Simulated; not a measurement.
# CdSnNa2S4, r2SCAN: a self-consistent calculation at fixed positions

Program: an electronic-structure code (development build), plane waves with its own PAW datasets. The cell is strained, with displaced atoms. It was generated, and needn't be a real material.

## Input

Lengths are in Å, energies in eV and positions fractional. Keys for the starting density, mixing and convergence are left out.

```yaml
crystal:
  lattice:
    - [4.53894, 4.541183, -0.131496]
    - [4.583471, -4.585056, -0.019822]
    - [4.64441, 0.033455, -4.72192]
  atoms:
    - { symbol: Cd, position: [0.984299, 0.970095, 0.538175] }
    - { symbol: Sn, position: [0.266294, 0.726915, 0.043437] }
    - { symbol: Na, position: [0.870018, 0.239201, 0.901346] }
    - { symbol: Na, position: [0.597787, 0.483156, 0.451223] }
    - { symbol: S, position: [0.591381, 0.829248, 0.020078] }
    - { symbol: S, position: [0.158799, 0.373021, 0.026719] }
    - { symbol: S, position: [0.360002, 0.111652, 0.479544] }
    - { symbol: S, position: [0.968652, 0.718986, 0.443885] }
kpoints:
  mp_grid: { grid: [4, 4, 4], shift: [0.0, 0.0, 0.5] }
magnetization:
  spin_polarized: false
scf:
  occupations: { method: fermi_dirac, width: 0.0235 }
  lower_state_search: "off"
hamiltonian:
  pseudopotentials: { kind: paw }
  xc: r2scan
basis:
  ecutwfc: 500
```

## Result

- Free energy: -20910.9086 eV per cell, -2613.8636 eV per atom (its zero depends on the PAW datasets)
- Energy extrapolated to zero smearing: -20910.9086 eV per cell
- Valence electrons: 76
- k-points at the start of the run: 32
- Spin: not polarised

Electrons near each atom are the smooth valence density's integral over a sphere (radii in Å: Cd 1.40, Sn 1.40, Na 1.40, S 1.32). The spheres may overlap, only waves up to 11 Å⁻¹ are summed, and the values aren't ionic charges.

| Atom | Electrons |
|---|---|
| Cd 1 | 19.26 |
| Sn 2 | 12.53 |
| Na 3 | 8.25 |
| Na 4 | 8.28 |
| S 5 | 5.66 |
| S 6 | 5.30 |
| S 7 | 5.28 |
| S 8 | 5.85 |

Long-wave Fourier components of the smooth valence density, as the integral over the cell of the density times exp(-iG·r), in electrons:

| h k l | d, Å | Re | Im |
|---|---|---|---|
| 1 0 1 | 5.385 | -15.9 | -2.35 |
| 0 1 1 | 5.334 | -6.26 | 8.67 |
| 0 1 0 | 5.298 | 9.64 | 7.97 |
| 1 0 0 | 5.179 | 15.0 | -3.35 |
| 0 0 1 | 4.643 | -6.81 | -0.15 |
| 1 -1 0 | 4.562 | 8.00 | 1.46 |
| 1 1 1 | 4.559 | -7.02 | -4.03 |
| 1 1 2 | 3.311 | 22.9 | -1.62 |
| 1 -1 1 | 3.295 | -33.8 | 25.0 |
| 0 2 1 | 3.241 | -32.9 | 0.58 |
| 1 -1 -1 | 3.215 | -25.5 | 22.0 |
| 2 0 1 | 3.208 | -31.9 | 5.03 |
| 1 1 0 | 3.198 | 23.5 | -1.98 |
| 1 0 2 | 2.834 | -2.96 | -6.01 |

This state isn't known to be the ground state.
